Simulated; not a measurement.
# O2Rh2Te, revPBE0: a self-consistent calculation at fixed positions

Program: an electronic-structure code (development build), plane waves with its own PAW datasets. The cell is a known structure type with other elements put in, then strained and with its atoms displaced. It was generated, and needn't be a real material.

## Input

Lengths are in Å, energies in eV and positions fractional. Keys for the starting density, mixing and convergence are left out.

```yaml
crystal:
  lattice:
    - [0.003883, 3.574968, -0.00448]
    - [3.561116, 0.003883, 0.012439]
    - [1.762814, 1.796515, -5.629395]
  atoms:
    - { symbol: O, position: [0.218351, 0.74983, 0.514279] }
    - { symbol: O, position: [0.733329, 0.216301, 0.50525] }
    - { symbol: Rh, position: [0.351755, 0.352293, 0.302208], spin: 1.0 }
    - { symbol: Rh, position: [0.717925, 0.628951, 0.666767], spin: 1.0 }
    - { symbol: Te, position: [0.953615, 0.00515, 0.006752] }
kpoints:
  mp_grid: { grid: [5, 5, 3], shift: [0, 0, 0] }
magnetization:
  spin_polarized: true
scf:
  occupations: { method: fermi_dirac }
hamiltonian:
  pseudopotentials: { kind: paw }
  xc: revpbe0
basis:
  ecutwfc: 420
```

## Result

- Free energy: -20934.8819 eV per cell, -4186.9764 eV per atom (its zero depends on the PAW datasets)
- Energy extrapolated to zero smearing: -20934.8783 eV per cell
- Valence electrons: 62
- k-points at the start of the run: 38
- Spin: collinear
- Total spin moment of the cell: about 1.2 μB

Electrons near each atom are the smooth valence density's integral over a sphere (radii in Å: O 0.95, Rh 1.40, Te 1.40). The spheres may overlap, only waves up to 11 Å⁻¹ are summed, and the values aren't ionic charges. The spin moments are the program's own, from other spheres that don't overlap.

| Atom | Electrons | Spin moment, μB |
|---|---|---|
| O 1 | 5.83 | 0.11 |
| O 2 | 5.74 | 0.10 |
| Rh 3 | 16.11 | 1.60 |
| Rh 4 | 16.79 | -0.62 |
| Te 5 | 14.01 | -0.06 |

Long-wave Fourier components of the smooth valence density, as its integral over the cell times exp(-iG·r), in electrons:

| h k l | d, Å | Re | Im |
|---|---|---|---|
| 0 0 1 | 5.633 | -9.65 | -1.09 |
| 1 0 1 | 3.410 | -5.53 | 4.47 |
| 1 0 0 | 3.405 | 1.01 | 5.13 |
| 0 1 0 | 3.402 | -3.70 | -1.16 |
| 0 1 1 | 3.389 | -0.87 | -2.34 |
| 0 0 2 | 2.817 | 4.21 | -4.35 |
| 0 1 -1 | 2.593 | 25.3 | -0.72 |
| 1 0 2 | 2.593 | 25.5 | 1.24 |
| 1 0 -1 | 2.586 | 24.7 | -3.24 |
| 0 1 2 | 2.575 | 27.1 | 3.66 |
| 1 1 1 | 2.526 | 18.2 | -1.00 |
| 1 -1 0 | 2.520 | 16.5 | -2.67 |
| 1 1 0 | 2.307 | 6.79 | 4.70 |
| 1 -1 1 | 2.306 | 11.7 | 2.24 |

This state isn't known to be the ground state.
